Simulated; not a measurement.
# I6Cs2Pt, a composed functional: a self-consistent calculation at fixed positions

Program: an electronic-structure code (development build), plane waves with its own PAW datasets. The cell matches entry 7222608 of the Crystallography Open Database, at 1.032 times its volume per atom.

## Input

Lengths are in Å, energies in eV and positions fractional. Keys for the starting density, mixing and convergence are left out.

```yaml
crystal:
  lattice:
    - [0.0, 5.638325, 5.638325]
    - [5.638325, 0.0, 5.638325]
    - [5.638325, 5.638325, 0.0]
  atoms:
    - { symbol: I, position: [0.2392, 0.2392, 0.7608] }
    - { symbol: I, position: [0.7608, 0.7608, 0.2392] }
    - { symbol: I, position: [0.7608, 0.2392, 0.2392] }
    - { symbol: I, position: [0.2392, 0.7608, 0.7608] }
    - { symbol: I, position: [0.2392, 0.7608, 0.2392] }
    - { symbol: I, position: [0.7608, 0.2392, 0.7608] }
    - { symbol: Cs, position: [0.25, 0.25, 0.25] }
    - { symbol: Cs, position: [0.75, 0.75, 0.75] }
    - { symbol: Pt, position: [0.0, 0.0, 0.0] }
kpoints:
  mp_grid: { grid: [3, 3, 3], shift: [0.0, 0.0, 0.0] }
magnetization:
  spin_polarized: false
scf:
  occupations: { method: cold, width: 0.123 }
  lower_state_search: "off"
hamiltonian:
  pseudopotentials: { kind: paw }
  xc: { exchange: { b88: 0.39, pbe: 0.61 }, correlation: lda }
basis:
  ecutwfc: 420
```

## Result

- Free energy: -69617.3433 eV per cell, -7735.2604 eV per atom (its zero depends on the PAW datasets)
- Energy extrapolated to zero smearing: -69617.3433 eV per cell
- Valence electrons: 138
- k-points at the start of the run: 4
- Spin: not polarised

Electrons near each atom are the smooth valence density's integral over a sphere (radii in Å: I 1.40, Cs 1.40, Pt 1.40). The spheres may overlap, only waves up to 11 Å⁻¹ are summed, and the values aren't ionic charges.

| Atom | Electrons |
|---|---|
| I 1 | 15.15 |
| I 2 | 15.15 |
| I 3 | 15.15 |
| I 4 | 15.15 |
| I 5 | 15.15 |
| I 6 | 15.15 |
| Cs 7 | 6.71 |
| Cs 8 | 6.71 |
| Pt 9 | 16.95 |

Long-wave Fourier components of the smooth valence density, as its integral over the cell times exp(-iG·r), in electrons:

| h k l | d, Å | Re | Im |
|---|---|---|---|
| 0 0 1 | 6.511 | 22.1 | 0.00 |
| 0 1 0 | 6.511 | 22.1 | 0.00 |
| 1 0 0 | 6.511 | 22.1 | 0.00 |
| 1 1 1 | 6.511 | 22.1 | 0.00 |
| 0 1 1 | 5.638 | 31.7 | 0.00 |
| 1 0 1 | 5.638 | 31.7 | 0.00 |
| 1 1 0 | 5.638 | 31.7 | 0.00 |
| 0 1 -1 | 3.987 | -2.05 | 0.00 |
| 1 0 -1 | 3.987 | -2.05 | 0.00 |
| 1 1 2 | 3.987 | -2.05 | 0.00 |
| 1 2 1 | 3.987 | -2.05 | 0.00 |
| 1 -1 0 | 3.987 | -2.05 | 0.00 |
| 2 1 1 | 3.987 | -2.05 | 0.00 |
| 0 1 2 | 3.400 | 10.5 | 0.00 |

This state isn't known to be the ground state.
